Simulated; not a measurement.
# K2SnCl6, r2SCAN: a self-consistent calculation at fixed positions

Program: an electronic-structure code (development build), plane waves with its own PAW datasets. The cell is strained, with displaced atoms. It was generated, and needn't be a real material.

## Input

Lengths are in Å, energies in eV and positions fractional. Keys for the starting density, mixing and convergence are left out.

```yaml
crystal:
  lattice:
    - [-0.026645, 5.040719, 5.162182]
    - [4.764119, 0.184457, 4.95108]
    - [4.907397, 4.972895, 0.041178]
  atoms:
    - { symbol: K, position: [0.219268, 0.263305, 0.243222] }
    - { symbol: K, position: [0.763221, 0.766201, 0.74016] }
    - { symbol: Sn, position: [0.986804, 0.999245, 0.987391] }
    - { symbol: Cl, position: [0.735931, 0.236622, 0.247529] }
    - { symbol: Cl, position: [0.274004, 0.761861, 0.236076] }
    - { symbol: Cl, position: [0.216953, 0.770743, 0.735279] }
    - { symbol: Cl, position: [0.718574, 0.233096, 0.77136] }
    - { symbol: Cl, position: [0.206444, 0.300104, 0.707664] }
    - { symbol: Cl, position: [0.783271, 0.731164, 0.2188] }
kpoints:
  mp_grid: { grid: [3, 4, 3], shift: [0.0, 0.0, 0.5] }
magnetization:
  spin_polarized: false
scf:
  occupations: { method: gaussian, width: 0.1398 }
  lower_state_search: "off"
hamiltonian:
  pseudopotentials: { kind: paw }
  xc: r2scan
basis:
  ecutwfc: 500
```

## Result

- Free energy: -15639.5789 eV per cell, -1737.7310 eV per atom (its zero depends on the PAW datasets)
- Energy extrapolated to zero smearing: -15639.5789 eV per cell
- Valence electrons: 74
- k-points at the start of the run: 19
- Spin: not polarised

Electrons near each atom are the smooth valence density's integral over a sphere (radii in Å: K 1.40, Sn 1.40, Cl 1.28). The spheres may overlap, only waves up to 11 Å⁻¹ are summed, and the values aren't ionic charges.

| Atom | Electrons |
|---|---|
| K 1 | 7.79 |
| K 2 | 7.80 |
| Sn 3 | 12.25 |
| Cl 4 | 6.24 |
| Cl 5 | 6.19 |
| Cl 6 | 6.28 |
| Cl 7 | 6.27 |
| Cl 8 | 6.20 |
| Cl 9 | 6.28 |

Long-wave Fourier components of the smooth valence density, as the integral over the cell of the density times exp(-iG·r), in electrons:

| h k l | d, Å | Re | Im |
|---|---|---|---|
| 1 0 0 | 5.805 | 15.0 | 1.18 |
| 1 1 1 | 5.767 | 8.35 | 1.93 |
| 0 0 1 | 5.708 | 11.8 | 0.76 |
| 0 1 0 | 5.488 | 11.3 | 0.25 |
| 1 1 0 | 5.029 | 7.71 | 4.00 |
| 1 0 1 | 4.909 | 6.92 | 5.22 |
| 0 1 1 | 4.846 | 7.70 | 2.46 |
| 2 1 1 | 3.606 | 11.7 | 3.86 |
| 1 0 -1 | 3.553 | 11.8 | 1.30 |
| 1 1 2 | 3.493 | 10.9 | 4.28 |
| 1 2 1 | 3.429 | 11.4 | -0.95 |
| 0 1 -1 | 3.426 | 12.3 | -0.58 |
| 1 -1 0 | 3.406 | 10.8 | 1.83 |
| 2 1 0 | 3.083 | 0.18 | 1.30 |

This state isn't known to be the ground state.
